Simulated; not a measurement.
# AgBr, LDA: a self-consistent calculation at fixed positions

Program: an electronic-structure code (development build), plane waves with its own PAW datasets. The cell is a known structure type with other elements put in, then strained and with its atoms displaced. It was generated, and needn't be a real material.

## Input

Lengths are in Å, energies in eV and positions fractional. Keys for the starting density, mixing and convergence are left out.

```yaml
crystal:
  lattice:
    - [0.027527, 3.07477, 3.042097]
    - [3.04196, 0.114852, 2.954772]
    - [3.041559, 2.987044, 0.115253]
  atoms:
    - { symbol: Ag, position: [0.469343, 0.450024, 0.554386] }
    - { symbol: Br, position: [0.021437, 0.04004, 0.933715] }
kpoints:
  mp_grid: { grid: [5, 5, 5], shift: [0.0, 0.0, 0.5] }
magnetization:
  spin_polarized: false
scf:
  occupations: { method: fermi_dirac, width: 0.082 }
  lower_state_search: "off"
hamiltonian:
  pseudopotentials: { kind: paw }
  xc: lda
basis:
  ecutwfc: 420
```

## Result

- Free energy: -10152.1713 eV per cell, -5076.0856 eV per atom (its zero depends on the PAW datasets)
- Energy extrapolated to zero smearing: -10152.1712 eV per cell
- Valence electrons: 26
- k-points at the start of the run: 63
- Spin: not polarised

Electrons near each atom are the smooth valence density's integral over a sphere (radii in Å: Ag 1.40, Br 1.40). The spheres may overlap, only waves up to 11 Å⁻¹ are summed, and the values aren't ionic charges.

| Atom | Electrons |
|---|---|
| Ag 1 | 17.87 |
| Br 2 | 6.04 |

Long-wave Fourier components of the smooth valence density, as its integral over the cell times exp(-iG·r), in electrons:

| h k l | d, Å | Re | Im |
|---|---|---|---|
| 1 1 1 | 3.541 | -10.1 | -2.20 |
| 1 0 0 | 3.498 | -10.1 | -3.17 |
| 0 1 0 | 3.360 | -9.63 | -5.08 |
| 0 0 1 | 3.360 | -9.69 | 5.97 |
| 0 1 1 | 3.028 | 15.5 | 0.11 |
| 1 0 1 | 2.968 | 15.0 | -1.11 |
| 1 1 0 | 2.936 | 13.4 | 5.05 |
| 2 1 1 | 2.162 | 9.86 | 3.16 |
| 1 1 2 | 2.129 | 9.93 | -1.17 |
| 1 2 1 | 2.117 | 9.05 | 3.98 |
| 1 -1 0 | 2.111 | 9.97 | -0.98 |
| 1 0 -1 | 2.098 | 8.55 | 4.08 |
| 0 1 -1 | 2.019 | 7.40 | 4.73 |
| 1 2 2 | 1.838 | -6.97 | -0.95 |

This state isn't known to be the ground state.
